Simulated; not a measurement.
# Y2Ir4, a composed functional +U: a self-consistent calculation at fixed positions

Program: an electronic-structure code (development build), plane waves with its own PAW datasets. The cell is a known structure type with other elements put in, at an estimated volume. It was generated, and needn't be a real material.

## Input

Lengths are in Å, energies in eV and positions fractional. Keys for the starting density, mixing and convergence are left out.

```yaml
crystal:
  lattice:
    - [0.0, 3.738155, 3.738155]
    - [3.738155, 0.0, 3.738155]
    - [3.738155, 3.738155, 0.0]
  atoms:
    - { symbol: "Y", position: [0.0, 0.0, 0.0] }
    - { symbol: "Y", position: [0.25, 0.25, 0.25] }
    - { symbol: Ir, position: [0.625, 0.625, 0.625] }
    - { symbol: Ir, position: [0.125, 0.625, 0.625] }
    - { symbol: Ir, position: [0.625, 0.625, 0.125] }
    - { symbol: Ir, position: [0.625, 0.125, 0.625] }
kpoints:
  mp_grid: { grid: [4, 4, 4], shift: [0.0, 0.0, 0.0] }
magnetization:
  spin_polarized: false
scf:
  occupations: { method: fermi_dirac, width: 0.02 }
  lower_state_search: "off"
hamiltonian:
  pseudopotentials: { kind: paw }
  xc: { exchange: r2scan, correlation: pbe }
  hubbard:
    projectors: all-electron-ortho-atomic
    sites: [{ species: Ir, l: d, u_eff: 0.81 }]
basis:
  ecutwfc: 500
```

## Result

- Free energy: -55507.6649 eV per cell, -9251.2775 eV per atom (its zero depends on the PAW datasets)
- Energy extrapolated to zero smearing: -55507.6616 eV per cell
- Valence electrons: 90
- k-points at the start of the run: 8
- Spin: not polarised

Electrons near each atom are the smooth valence density's integral over a sphere (radii in Å: Y 1.40, Ir 1.40). The spheres may overlap, only waves up to 11 Å⁻¹ are summed, and the values aren't ionic charges.

| Atom | Electrons |
|---|---|
| Y 1 | 8.95 |
| Y 2 | 8.95 |
| Ir 3 | 16.27 |
| Ir 4 | 16.27 |
| Ir 5 | 16.27 |
| Ir 6 | 16.27 |

Eigenvalues of the Hubbard occupation matrices (for one spin):

- Ir 3 5d: 0.75 0.75 0.80 0.86 0.86
- Ir 4 5d: 0.75 0.75 0.80 0.86 0.86
- Ir 5 5d: 0.75 0.75 0.80 0.86 0.86
- Ir 6 5d: 0.75 0.75 0.80 0.86 0.86

Long-wave Fourier components of the smooth valence density, as its integral over the cell times exp(-iG·r), in electrons:

| h k l | d, Å | Re | Im |
|---|---|---|---|
| 0 0 1 | 4.316 | -11.1 | 11.1 |
| 0 1 0 | 4.316 | -11.1 | 11.1 |
| 1 0 0 | 4.316 | -11.1 | 11.1 |
| 1 1 1 | 4.316 | -11.1 | -11.1 |
| 0 1 -1 | 2.643 | 8.73 | 0.00 |
| 1 0 -1 | 2.643 | 8.73 | 0.00 |
| 1 1 2 | 2.643 | 8.73 | 0.00 |
| 1 2 1 | 2.643 | 8.73 | 0.00 |
| 1 -1 0 | 2.643 | 8.73 | 0.00 |
| 2 1 1 | 2.643 | 8.73 | 0.00 |
| 0 1 2 | 2.254 | 13.5 | 13.5 |
| 0 2 1 | 2.254 | 13.5 | 13.5 |
| 1 0 2 | 2.254 | 13.5 | 13.5 |
| 1 2 2 | 2.254 | 13.5 | -13.5 |

This state isn't known to be the ground state.
